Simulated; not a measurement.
# Mg8Gd4, a composed functional: a self-consistent calculation at fixed positions

Program: an electronic-structure code (development build), plane waves with its own PAW datasets. The cell is a known structure type with other elements put in, at an estimated volume. It was generated, and needn't be a real material.

## Input

Lengths are in Å, energies in eV and positions fractional. Keys for the starting density, mixing and convergence are left out.

```yaml
crystal:
  lattice:
    - [3.068576, 5.314925, 0.0]
    - [-3.068576, 5.314925, 0.0]
    - [0.0, 0.0, 9.885955]
  atoms:
    - { symbol: Mg, position: [0.0, 0.0, 0.0] }
    - { symbol: Mg, position: [0.0, 0.0, 0.5] }
    - { symbol: Mg, position: [0.833, 0.833, 0.25] }
    - { symbol: Mg, position: [0.167, 0.666, 0.75] }
    - { symbol: Mg, position: [0.334, 0.833, 0.25] }
    - { symbol: Mg, position: [0.167, 0.167, 0.75] }
    - { symbol: Mg, position: [0.833, 0.334, 0.25] }
    - { symbol: Mg, position: [0.666, 0.167, 0.75] }
    - { symbol: Gd, position: [0.3333, 0.3334, 0.063] }
    - { symbol: Gd, position: [0.6666, 0.6667, 0.563] }
    - { symbol: Gd, position: [0.3333, 0.3334, 0.437] }
    - { symbol: Gd, position: [0.6667, 0.6667, 0.937] }
kpoints:
  mp_grid: { grid: [4, 4, 2], shift: [0.0, 0.0, 0.5] }
magnetization:
  spin_polarized: false
scf:
  occupations: { method: gaussian, width: 0.0222 }
  lower_state_search: "off"
hamiltonian:
  pseudopotentials: { kind: paw }
  xc: { exchange: rpbe, correlation: pbe }
basis:
  ecutwfc: 420
```

## Result

- Free energy: -52757.6173 eV per cell, -4396.4681 eV per atom (its zero depends on the PAW datasets)
- Energy extrapolated to zero smearing: -52757.6159 eV per cell
- Valence electrons: 152
- k-points at the start of the run: 10
- Spin: not polarised

Electrons near each atom are the smooth valence density's integral over a sphere (radii in Å: Mg 1.40, Gd 1.40). The spheres may overlap, only waves up to 11 Å⁻¹ are summed, and the values aren't ionic charges.

| Atom | Electrons |
|---|---|
| Mg 1 | 8.94 |
| Mg 2 | 8.94 |
| Mg 3 | 8.93 |
| Mg 4 | 8.93 |
| Mg 5 | 8.93 |
| Mg 6 | 8.93 |
| Mg 7 | 8.93 |
| Mg 8 | 8.93 |
| Gd 9 | 15.78 |
| Gd 10 | 15.78 |
| Gd 11 | 15.78 |
| Gd 12 | 15.78 |

Long-wave Fourier components of the smooth valence density, as the integral over the cell of the density times exp(-iG·r), in electrons:

| h k l | d, Å | Re | Im |
|---|---|---|---|
| 0 1 0 | 5.315 | -3.35 | 0.01 |
| 1 0 0 | 5.315 | -3.34 | 0.00 |
| 1 1 0 | 5.315 | -3.34 | 0.00 |
| 0 0 2 | 4.943 | 5.94 | 0.00 |
| 0 1 1 | 4.681 | -3.98 | 0.01 |
| 0 1 -1 | 4.681 | 3.98 | -0.01 |
| 1 0 1 | 4.681 | -3.98 | 0.00 |
| 1 0 -1 | 4.681 | 3.99 | 0.01 |
| 1 1 1 | 4.681 | 3.98 | 0.00 |
| 1 1 -1 | 4.681 | -3.99 | 0.01 |
| 0 1 2 | 3.620 | -9.13 | 0.01 |
| 0 1 -2 | 3.620 | -9.13 | 0.01 |
| 1 0 2 | 3.620 | -9.13 | 0.00 |
| 1 0 -2 | 3.620 | -9.12 | -0.01 |

This state isn't known to be the ground state. Spin polarisation was switched off, and a magnetic state may lie much lower.
